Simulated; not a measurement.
# TlSe2TaCo, PBE: a self-consistent calculation at fixed positions

Program: an electronic-structure code (development build), plane waves with its own PAW datasets. The cell is a crystal's, with a point defect. It was generated, and needn't be a real material.

## Input

Lengths are in Å, energies in eV and positions fractional. Keys for the starting density, mixing and convergence are left out.

```yaml
crystal:
  lattice:
    - [-0.115796, 3.951672, 0.000538]
    - [3.758361, -0.115796, -0.067465]
    - [1.939612, 1.916994, -6.837157]
  atoms:
    - { symbol: Tl, position: [0.959111, 0.967447, 0.020357] }
    - { symbol: Se, position: [0.302333, 0.325971, 0.291124] }
    - { symbol: Se, position: [0.499729, 0.608541, 0.680502] }
    - { symbol: Ta, position: [0.674091, 0.209779, 0.522738] }
    - { symbol: Co, position: [0.204169, 0.74597, 0.51968] }
kpoints:
  mp_grid: { grid: [5, 5, 3], shift: [0.0, 0.5, 0.0] }
magnetization:
  spin_polarized: false
scf:
  occupations: { method: fermi_dirac }
  lower_state_search: "off"
hamiltonian:
  pseudopotentials: { kind: paw }
  xc: pbe
basis:
  ecutwfc: 420
```

## Result

- Free energy: -37438.1014 eV per cell, -7487.6203 eV per atom (its zero depends on the PAW datasets)
- Energy extrapolated to zero smearing: -37438.0473 eV per cell
- Valence electrons: 75
- k-points at the start of the run: 38
- Spin: not polarised

Electrons near each atom are the smooth valence density's integral over a sphere (radii in Å: Tl 1.40, Se 1.40, Ta 1.40, Co 1.39). The spheres may overlap, only waves up to 11 Å⁻¹ are summed, and the values aren't ionic charges.

| Atom | Electrons |
|---|---|
| Tl 1 | 11.19 |
| Se 2 | 15.33 |
| Se 3 | 16.63 |
| Ta 4 | 11.94 |
| Co 5 | 17.87 |

Long-wave Fourier components of the smooth valence density, as its integral over the cell times exp(-iG·r), in electrons:

| h k l | d, Å | Re | Im |
|---|---|---|---|
| 0 0 1 | 6.801 | -25.7 | 1.26 |
| 1 0 1 | 3.791 | 3.88 | 2.74 |
| 1 0 0 | 3.789 | -8.03 | -15.6 |
| 0 1 1 | 3.650 | -5.98 | -8.77 |
| 0 1 0 | 3.584 | -5.25 | 4.64 |
| 0 0 2 | 3.400 | 10.1 | -10.6 |
| 1 0 2 | 2.978 | 21.0 | 9.33 |
| 1 0 -1 | 2.975 | 20.5 | 17.9 |
| 0 1 2 | 2.942 | 28.9 | 13.3 |
| 0 1 -1 | 2.841 | 25.3 | -2.09 |
| 1 -1 0 | 2.804 | 7.05 | 3.94 |
| 1 1 1 | 2.641 | 0.50 | 11.2 |
| 1 -1 -1 | 2.616 | 20.3 | 6.94 |
| 1 -1 1 | 2.570 | 12.8 | -3.86 |

This state isn't known to be the ground state.
